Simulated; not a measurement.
# Si2TaNb2, PBE: a self-consistent calculation at fixed positions

Program: an electronic-structure code (development build), plane waves with its own PAW datasets. The cell is a known structure type with other elements put in, then strained and with its atoms displaced. It was generated, and needn't be a real material.

## Input

Lengths are in Å, energies in eV and positions fractional. Keys for the starting density, mixing and convergence are left out.

```yaml
crystal:
  lattice:
    - [-0.028792, 3.94535, -0.000722]
    - [3.95697, -0.028792, 0.008752]
    - [1.953498, 1.959152, -4.774899]
  atoms:
    - { symbol: Si, position: [0.362517, 0.36723, 0.262054] }
    - { symbol: Si, position: [0.560837, 0.585451, 0.788118] }
    - { symbol: Ta, position: [0.018539, 0.0423, 0.982634] }
    - { symbol: Nb, position: [0.730402, 0.235152, 0.525455] }
    - { symbol: Nb, position: [0.230455, 0.696205, 0.535861] }
kpoints:
  mp_grid: { grid: [5, 5, 4], shift: [0.0, 0.0, 0.5] }
magnetization:
  spin_polarized: false
scf:
  occupations: { method: fermi_dirac }
  lower_state_search: "off"
hamiltonian:
  pseudopotentials: { kind: paw }
  xc: pbe
basis:
  ecutwfc: 420
```

## Result

- Free energy: -20305.2213 eV per cell, -4061.0443 eV per atom (its zero depends on the PAW datasets)
- Energy extrapolated to zero smearing: -20305.1671 eV per cell
- Valence electrons: 47
- k-points at the start of the run: 50
- Spin: not polarised

Electrons near each atom are the smooth valence density's integral over a sphere (radii in Å: Si 1.40, Ta 1.40, Nb 1.40). The spheres may overlap, only waves up to 11 Å⁻¹ are summed, and the values aren't ionic charges.

| Atom | Electrons |
|---|---|
| Si 1 | 4.41 |
| Si 2 | 4.65 |
| Ta 3 | 11.07 |
| Nb 4 | 12.20 |
| Nb 5 | 12.29 |

Long-wave Fourier components of the smooth valence density, as its integral over the cell times exp(-iG·r), in electrons:

| h k l | d, Å | Re | Im |
|---|---|---|---|
| 0 0 1 | 4.779 | -9.55 | 4.84 |
| 0 1 0 | 3.662 | 2.97 | -3.01 |
| 0 1 1 | 3.650 | 6.98 | -1.24 |
| 1 0 1 | 3.647 | 6.30 | -0.30 |
| 1 0 0 | 3.646 | 5.14 | -1.67 |
| 1 -1 0 | 2.814 | -4.79 | 2.31 |
| 1 1 1 | 2.773 | -4.97 | -3.06 |
| 0 1 -1 | 2.487 | 6.88 | -0.98 |
| 1 0 2 | 2.479 | 5.13 | 0.66 |
| 1 0 -1 | 2.478 | 5.09 | -0.97 |
| 0 1 2 | 2.476 | 5.15 | -0.25 |
| 1 -1 1 | 2.429 | 14.5 | -1.68 |
| 1 -1 -1 | 2.421 | 15.2 | 1.25 |
| 1 1 0 | 2.402 | 14.1 | 1.69 |

This state isn't known to be the ground state.
